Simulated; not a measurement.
# AgI2, r2SCAN: a self-consistent calculation at fixed positions

Program: an electronic-structure code (development build), plane waves with its own PAW datasets. The cell is a known structure type with other elements put in, at an estimated volume. It was generated, and needn't be a real material.

## Input

Lengths are in Å, energies in eV and positions fractional. Keys for the starting density, mixing and convergence are left out.

```yaml
crystal:
  lattice:
    - [2.127646, 3.68519, 0.0]
    - [-2.127646, 3.68519, 0.0]
    - [0.0, -2.45679, 6.704324]
  atoms:
    - { symbol: Ag, position: [0.0, 0.0, 0.0] }
    - { symbol: I, position: [0.25, 0.25, 0.75] }
    - { symbol: I, position: [0.75, 0.75, 0.25] }
kpoints:
  mp_grid: { grid: [5, 5, 3], shift: [0.0, 0.0, 0.0] }
magnetization:
  spin_polarized: false
scf:
  occupations: { method: fermi_dirac }
  lower_state_search: "off"
hamiltonian:
  pseudopotentials: { kind: paw }
  xc: r2scan
basis:
  ecutwfc: 500
```

## Result

- Free energy: -22660.4365 eV per cell, -7553.4788 eV per atom (its zero depends on the PAW datasets)
- Energy extrapolated to zero smearing: -22660.3723 eV per cell
- Valence electrons: 53
- k-points at the start of the run: 24
- Spin: not polarised

Electrons near each atom are the smooth valence density's integral over a sphere (radii in Å: Ag 1.40, I 1.40). The spheres may overlap, only waves up to 11 Å⁻¹ are summed, and the values aren't ionic charges.

| Atom | Electrons |
|---|---|
| Ag 1 | 17.88 |
| I 2 | 15.01 |
| I 3 | 15.01 |

Long-wave Fourier components of the smooth valence density, as its integral over the cell times exp(-iG·r), in electrons:

| h k l | d, Å | Re | Im |
|---|---|---|---|
| 0 0 1 | 6.704 | 17.3 | 0.00 |
| 1 0 0 | 3.625 | 14.2 | 0.00 |
| 1 1 -1 | 3.625 | 14.2 | 0.00 |
| 0 1 0 | 3.625 | 14.2 | 0.00 |
| 1 0 -1 | 3.460 | -8.74 | 0.00 |
| 1 1 0 | 3.460 | -8.74 | 0.00 |
| 0 1 -1 | 3.460 | -8.74 | 0.00 |
| 0 0 2 | 3.352 | -8.44 | 0.00 |
| 1 0 1 | 2.972 | 32.5 | 0.00 |
| 0 1 1 | 2.972 | 32.5 | 0.00 |
| 1 1 -2 | 2.972 | 32.5 | 0.00 |
| 1 0 -2 | 2.717 | 11.6 | 0.00 |
| 0 1 -2 | 2.717 | 11.6 | 0.00 |
| 1 1 1 | 2.717 | 11.6 | 0.00 |

This state isn't known to be the ground state.
